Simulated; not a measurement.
# Ni2F4, PBE +U: a self-consistent calculation at fixed positions

Program: an electronic-structure code (development build), plane waves with its own PAW datasets. The cell is a known structure type with other elements put in, at an estimated volume. It was generated, and needn't be a real material.

## Input

Lengths are in Å, energies in eV and positions fractional. Keys for the starting density, mixing and convergence are left out.

```yaml
crystal:
  lattice:
    - [4.6319315, 0.0, 0.0]
    - [0.0, 4.6319315, 0.0]
    - [0.0, 0.0, 3.04480794]
  atoms:
    - { symbol: Ni, position: [0.0, 0.0, 0.0], spin: 2.0 }
    - { symbol: Ni, position: [0.5, 0.5, 0.5], spin: 2.0 }
    - { symbol: F, position: [0.304, 0.304, 0.0] }
    - { symbol: F, position: [0.696, 0.696, 0.0] }
    - { symbol: F, position: [0.804, 0.196, 0.5] }
    - { symbol: F, position: [0.196, 0.804, 0.5] }
kpoints:
  mp_grid: { grid: [4, 4, 6], shift: [0.5, 0.5, 0.5] }
magnetization:
  spin_polarized: true
scf:
  occupations: { method: gaussian, width: 0.0959 }
  lower_state_search: full
hamiltonian:
  pseudopotentials: { kind: paw }
  xc: pbe
  hubbard:
    projectors: all-electron-ortho-atomic
    sites: [{ species: Ni, l: d, u_eff: 2.55 }]
basis:
  ecutwfc: 420
```

## Result

- Free energy: -14911.2486 eV per cell, -2485.2081 eV per atom (its zero depends on the PAW datasets)
- Energy extrapolated to zero smearing: -14911.2486 eV per cell
- Valence electrons: 64
- k-points at the start of the run: 48 (the crystal's symmetry wasn't imposed)
- Spin: collinear
- Total spin moment of the cell: about 0.0 μB

Electrons near each atom are the smooth valence density's integral over a sphere (radii in Å: Ni 1.38, F 0.96). The spheres may overlap, only waves up to 11 Å⁻¹ are summed, and the values aren't ionic charges. The spin moments are the program's own, from other spheres that don't overlap.

| Atom | Electrons | Spin moment, μB |
|---|---|---|
| Ni 1 | 17.69 | -1.68 |
| Ni 2 | 17.69 | 1.68 |
| F 3 | 6.74 | 0.04 |
| F 4 | 6.74 | 0.04 |
| F 5 | 6.74 | -0.04 |
| F 6 | 6.74 | -0.04 |

Long-wave Fourier components of the smooth valence density, as its integral over the cell times exp(-iG·r), in electrons:

| h k l | d, Å | Re | Im |
|---|---|---|---|
| 1 1 0 | 3.275 | 30.3 | 0.00 |
| 1 -1 0 | 3.275 | 30.3 | 0.00 |
| 0 1 1 | 2.544 | 18.1 | 0.00 |
| 0 1 -1 | 2.544 | 18.1 | 0.00 |
| 1 0 1 | 2.544 | 18.1 | 0.00 |
| 1 0 -1 | 2.544 | 18.1 | 0.00 |
| 0 2 0 | 2.316 | 9.10 | 0.00 |
| 2 0 0 | 2.316 | 9.10 | 0.00 |
| 1 1 1 | 2.230 | -15.8 | 0.00 |
| 1 1 -1 | 2.230 | -15.8 | 0.00 |
| 1 -1 1 | 2.230 | 15.8 | 0.00 |
| 1 -1 -1 | 2.230 | 15.8 | 0.00 |
| 1 2 0 | 2.071 | 9.81 | 0.00 |
| 1 -2 0 | 2.071 | -9.81 | 0.00 |

This state isn't known to be the ground state.
